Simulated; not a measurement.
# Hg2La2Cs2Se6, PBE: a self-consistent calculation at fixed positions

Program: an electronic-structure code (development build), plane waves with its own PAW datasets. The cell is strained, with displaced atoms. It was generated, and needn't be a real material.

## Input

Lengths are in Å, energies in eV and positions fractional. Keys for the starting density, mixing and convergence are left out.

```yaml
crystal:
  lattice:
    - [4.473966, 0.0132, 0.009997]
    - [2.213392, -7.815378, -0.079143]
    - [-0.025912, -0.122031, -11.246565]
  atoms:
    - { symbol: Hg, position: [0.467515, 0.084939, 0.738851] }
    - { symbol: Hg, position: [0.543644, 0.932321, 0.236888] }
    - { symbol: La, position: [0.00396, 0.993829, 0.000904] }
    - { symbol: La, position: [0.994596, 0.991107, 0.489532] }
    - { symbol: Cs, position: [0.741401, 0.50497, 0.767597] }
    - { symbol: Cs, position: [0.250874, 0.507506, 0.259188] }
    - { symbol: Se, position: [0.426708, 0.220591, 0.940802] }
    - { symbol: Se, position: [0.587582, 0.771973, 0.44111] }
    - { symbol: Se, position: [0.60027, 0.741863, 0.054385] }
    - { symbol: Se, position: [0.43526, 0.245562, 0.547599] }
    - { symbol: Se, position: [0.0666, 0.890022, 0.7496] }
    - { symbol: Se, position: [0.906637, 0.14469, 0.285205] }
kpoints:
  mp_grid: { grid: [4, 3, 2], shift: [0.0, 0.5, 0.5] }
magnetization:
  spin_polarized: false
scf:
  occupations: { method: fermi_dirac }
  lower_state_search: "off"
hamiltonian:
  pseudopotentials: { kind: paw }
  xc: pbe
basis:
  ecutwfc: 420
```

## Result

- Free energy: -84297.1054 eV per cell, -7024.7588 eV per atom (its zero depends on the PAW datasets)
- Energy extrapolated to zero smearing: -84297.1051 eV per cell
- Valence electrons: 176
- k-points at the start of the run: 12
- Spin: not polarised

Electrons near each atom are the smooth valence density's integral over a sphere (radii in Å: Hg 1.40, La 1.40, Cs 1.40, Se 1.40). The spheres may overlap, only waves up to 11 Å⁻¹ are summed, and the values aren't ionic charges.

| Atom | Electrons |
|---|---|
| Hg 1 | 18.74 |
| Hg 2 | 18.64 |
| La 3 | 8.20 |
| La 4 | 8.34 |
| Cs 5 | 6.70 |
| Cs 6 | 6.70 |
| Se 7 | 15.14 |
| Se 8 | 15.13 |
| Se 9 | 15.06 |
| Se 10 | 15.09 |
| Se 11 | 15.10 |
| Se 12 | 15.12 |

Long-wave Fourier components of the smooth valence density, as its integral over the cell times exp(-iG·r), in electrons:

| h k l | d, Å | Re | Im |
|---|---|---|---|
| 0 0 1 | 11.245 | -3.06 | -0.94 |
| 0 1 0 | 7.821 | 61.5 | -2.55 |
| 0 1 1 | 6.486 | 13.1 | 6.17 |
| 0 1 -1 | 6.356 | -18.1 | 2.72 |
| 0 0 2 | 5.622 | -13.9 | 6.10 |
| 0 1 2 | 4.612 | -13.6 | 3.56 |
| 0 1 -2 | 4.519 | -24.2 | 0.74 |
| 1 0 0 | 4.308 | -40.7 | 6.63 |
| 1 1 0 | 4.295 | -21.0 | 4.04 |
| 1 0 -1 | 4.037 | -20.1 | -0.36 |
| 1 1 1 | 4.014 | -23.5 | -1.82 |
| 1 1 -1 | 4.010 | 15.5 | -4.76 |
| 1 0 1 | 4.009 | 16.8 | -0.01 |
| 0 2 0 | 3.910 | -12.3 | -4.40 |

This state isn't known to be the ground state.
